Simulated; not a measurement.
# Si16Na15, PBE: a self-consistent calculation at fixed positions

Program: an electronic-structure code (development build), plane waves with its own PAW datasets. The cell is a crystal's, with a point defect. It was generated, and needn't be a real material.

## Input

Lengths are in Å, energies in eV and positions fractional. Keys for the starting density, mixing and convergence are left out.

```yaml
crystal:
  lattice:
    - [6.235871, 9.847459, -0.015192]
    - [6.20785, -3.265142, -0.02375]
    - [-0.684936, -3.286014, -9.815198]
  atoms:
    - { symbol: Si, position: [0.087231, 0.846238, 0.817499] }
    - { symbol: Si, position: [0.579038, 0.348688, 0.810956] }
    - { symbol: Si, position: [0.958621, 0.610087, 0.683132] }
    - { symbol: Si, position: [0.459551, 0.109978, 0.687576] }
    - { symbol: Si, position: [0.415997, 0.648744, 0.185266] }
    - { symbol: Si, position: [0.916465, 0.15244, 0.189226] }
    - { symbol: Si, position: [0.538596, 0.899662, 0.313676] }
    - { symbol: Si, position: [0.039482, 0.396609, 0.311492] }
    - { symbol: Si, position: [0.888275, 0.941943, 0.642785] }
    - { symbol: Si, position: [0.394217, 0.441021, 0.647202] }
    - { symbol: Si, position: [0.901841, 0.757524, 0.859338] }
    - { symbol: Si, position: [0.398895, 0.263694, 0.854231] }
    - { symbol: Si, position: [0.606377, 0.557722, 0.349738] }
    - { symbol: Si, position: [0.109611, 0.051047, 0.357773] }
    - { symbol: Si, position: [0.602048, 0.735832, 0.143149] }
    - { symbol: Si, position: [0.106946, 0.235531, 0.145108] }
    - { symbol: Na, position: [0.667574, 0.674799, 0.639983] }
    - { symbol: Na, position: [0.165524, 0.177913, 0.645884] }
    - { symbol: Na, position: [0.923811, 0.225082, 0.857757] }
    - { symbol: Na, position: [0.421545, 0.734374, 0.855132] }
    - { symbol: Na, position: [0.835819, 0.825329, 0.357685] }
    - { symbol: Na, position: [0.331536, 0.323916, 0.35836] }
    - { symbol: Na, position: [0.576866, 0.267773, 0.140348] }
    - { symbol: Na, position: [0.082493, 0.775302, 0.142122] }
    - { symbol: Na, position: [0.20547, 0.482143, 0.955945] }
    - { symbol: Na, position: [0.703282, 0.981949, 0.95001] }
    - { symbol: Na, position: [0.635138, 0.171277, 0.546949] }
    - { symbol: Na, position: [0.132822, 0.66753, 0.545906] }
    - { symbol: Na, position: [0.291853, 0.014431, 0.046384] }
    - { symbol: Na, position: [0.792163, 0.520172, 0.049963] }
    - { symbol: Na, position: [0.365987, 0.823612, 0.451423] }
kpoints:
  mp_grid: { grid: [2, 3, 2], shift: [0.5, 0.5, 0.5] }
magnetization:
  spin_polarized: false
scf:
  occupations: { method: methfessel_paxton, width: 0.036 }
  lower_state_search: "off"
hamiltonian:
  pseudopotentials: { kind: paw }
  xc: pbe
basis:
  ecutwfc: 420
```

## Result

- Free energy: -32467.8345 eV per cell, -1047.3495 eV per atom (its zero depends on the PAW datasets)
- Energy extrapolated to zero smearing: -32467.8338 eV per cell
- Valence electrons: 199
- k-points at the start of the run: 6
- Spin: not polarised

Electrons near each atom are the smooth valence density's integral over a sphere (radii in Å: Si 1.40, Na 1.40). The spheres may overlap, only waves up to 11 Å⁻¹ are summed, and the values aren't ionic charges.

| Atom | Electrons |
|---|---|
| Si 1 | 3.25 |
| Si 2 | 3.40 |
| Si 3 | 3.30 |
| Si 4 | 3.38 |
| Si 5 | 3.30 |
| Si 6 | 3.24 |
| Si 7 | 3.25 |
| Si 8 | 3.22 |
| Si 9 | 3.30 |
| Si 10 | 3.47 |
| Si 11 | 3.31 |
| Si 12 | 3.40 |
| Si 13 | 3.37 |
| Si 14 | 3.31 |
| Si 15 | 3.33 |
| Si 16 | 3.29 |
| Na 17 | 8.21 |
| Na 18 | 8.21 |
| Na 19 | 8.21 |
| Na 20 | 8.21 |
| Na 21 | 8.20 |
| Na 22 | 8.22 |
| Na 23 | 8.21 |
| Na 24 | 8.22 |
| Na 25 | 8.27 |
| Na 26 | 8.25 |
| Na 27 | 8.24 |
| Na 28 | 8.25 |
| Na 29 | 8.27 |
| Na 30 | 8.26 |
| Na 31 | 8.25 |

Long-wave Fourier components of the smooth valence density, as the integral over the cell of the density times exp(-iG·r), in electrons:

| h k l | d, Å | Re | Im |
|---|---|---|---|
| 1 0 0 | 11.040 | -5.78 | -7.13 |
| 0 0 1 | 9.815 | 8.33 | 2.35 |
| 1 0 -1 | 8.826 | 7.12 | 3.89 |
| 0 1 0 | 6.939 | 4.20 | 7.51 |
| 1 0 1 | 6.411 | 2.86 | 6.37 |
| 1 1 0 | 6.202 | -3.03 | 7.87 |
| 0 1 1 | 6.025 | -0.26 | -7.44 |
| 2 0 -1 | 5.617 | -2.84 | 5.90 |
| 1 -1 0 | 5.595 | 4.44 | -1.89 |
| 2 0 0 | 5.520 | -6.96 | -8.63 |
| 1 -1 -1 | 5.507 | 1.40 | 3.24 |
| 1 1 -1 | 5.405 | 1.92 | -7.83 |
| 0 1 -1 | 5.365 | -5.21 | -5.70 |
| 1 0 -2 | 5.115 | -7.48 | -1.80 |

This state isn't known to be the ground state.
